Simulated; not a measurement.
# Mg2Fe4O8, PBE +U: a self-consistent calculation at fixed positions

Program: an electronic-structure code (development build), plane waves with its own PAW datasets. The cell matches entry 1011245 of the Crystallography Open Database, at 1.017 times its volume per atom.

## Input

Lengths are in Å, energies in eV and positions fractional. Keys for the starting density, mixing and convergence are left out.

```yaml
crystal:
  lattice:
    - [0.0, 4.20379751, 4.20379751]
    - [4.20379751, 0.0, 4.20379751]
    - [4.20379751, 4.20379751, 0.0]
  atoms:
    - { symbol: Mg, position: [0.0, 0.0, 0.0] }
    - { symbol: Mg, position: [0.25, 0.25, 0.25] }
    - { symbol: Fe, position: [0.625, 0.625, 0.625] }
    - { symbol: Fe, position: [0.125, 0.625, 0.625] }
    - { symbol: Fe, position: [0.625, 0.625, 0.125] }
    - { symbol: Fe, position: [0.625, 0.125, 0.625] }
    - { symbol: O, position: [0.375, 0.375, 0.375] }
    - { symbol: O, position: [0.375, 0.875, 0.875] }
    - { symbol: O, position: [0.375, 0.375, 0.875] }
    - { symbol: O, position: [0.875, 0.375, 0.875] }
    - { symbol: O, position: [0.875, 0.375, 0.375] }
    - { symbol: O, position: [0.875, 0.875, 0.875] }
    - { symbol: O, position: [0.375, 0.875, 0.375] }
    - { symbol: O, position: [0.875, 0.875, 0.375] }
kpoints:
  mp_grid: { grid: [4, 4, 4], shift: [0.0, 0.0, 0.0] }
magnetization:
  spin_polarized: true
scf:
  occupations: { method: gaussian, width: 0.1471 }
hamiltonian:
  pseudopotentials: { kind: paw }
  xc: pbe
  hubbard:
    projectors: all-electron-ortho-atomic
    sites: [{ species: Fe, l: d, u: 7.59, j: 0.84 }]
basis:
  ecutwfc: 420
```

## Result

- Free energy: -26300.2756 eV per cell, -1878.5911 eV per atom (its zero depends on the PAW datasets)
- Energy extrapolated to zero smearing: -26300.2756 eV per cell
- Valence electrons: 132
- k-points at the start of the run: 36 (the crystal's symmetry wasn't imposed)
- Spin: collinear
- Total spin moment of the cell: about 20.0 μB

Electrons near each atom are the smooth valence density's integral over a sphere (radii in Å: Mg 1.40, Fe 1.40, O 0.95). The spheres may overlap, only waves up to 11 Å⁻¹ are summed, and the values aren't ionic charges. The spin moments are the program's own, from other spheres that don't overlap.

| Atom | Electrons | Spin moment, μB |
|---|---|---|
| Mg 1 | 10.92 | 0.01 |
| Mg 2 | 10.92 | 0.01 |
| Fe 3 | 15.37 | 4.03 |
| Fe 4 | 15.37 | 4.03 |
| Fe 5 | 15.37 | 4.03 |
| Fe 6 | 15.37 | 4.03 |
| O 7 | 5.74 | 0.28 |
| O 8 | 5.74 | 0.28 |
| O 9 | 5.74 | 0.28 |
| O 10 | 5.74 | 0.28 |
| O 11 | 5.74 | 0.28 |
| O 12 | 5.74 | 0.28 |
| O 13 | 5.74 | 0.28 |
| O 14 | 5.74 | 0.28 |

Long-wave Fourier components of the smooth valence density, as its integral over the cell times exp(-iG·r), in electrons:

| h k l | d, Å | Re | Im |
|---|---|---|---|
| 0 0 1 | 4.854 | -10.7 | 10.7 |
| 0 1 0 | 4.854 | -10.7 | 10.7 |
| 1 0 0 | 4.854 | -10.7 | 10.7 |
| 1 1 1 | 4.854 | -10.7 | -10.7 |
| 0 1 -1 | 2.973 | 14.2 | 0.00 |
| 1 0 -1 | 2.973 | 14.2 | 0.00 |
| 1 1 2 | 2.973 | 14.2 | 0.00 |
| 1 2 1 | 2.973 | 14.2 | 0.00 |
| 1 -1 0 | 2.973 | 14.2 | 0.00 |
| 2 1 1 | 2.973 | 14.2 | 0.00 |
| 0 1 2 | 2.535 | 20.8 | 20.8 |
| 0 2 1 | 2.535 | 20.8 | 20.8 |
| 1 0 2 | 2.535 | 20.8 | 20.8 |
| 1 1 -1 | 2.535 | 20.8 | -20.8 |

This state isn't known to be the ground state.
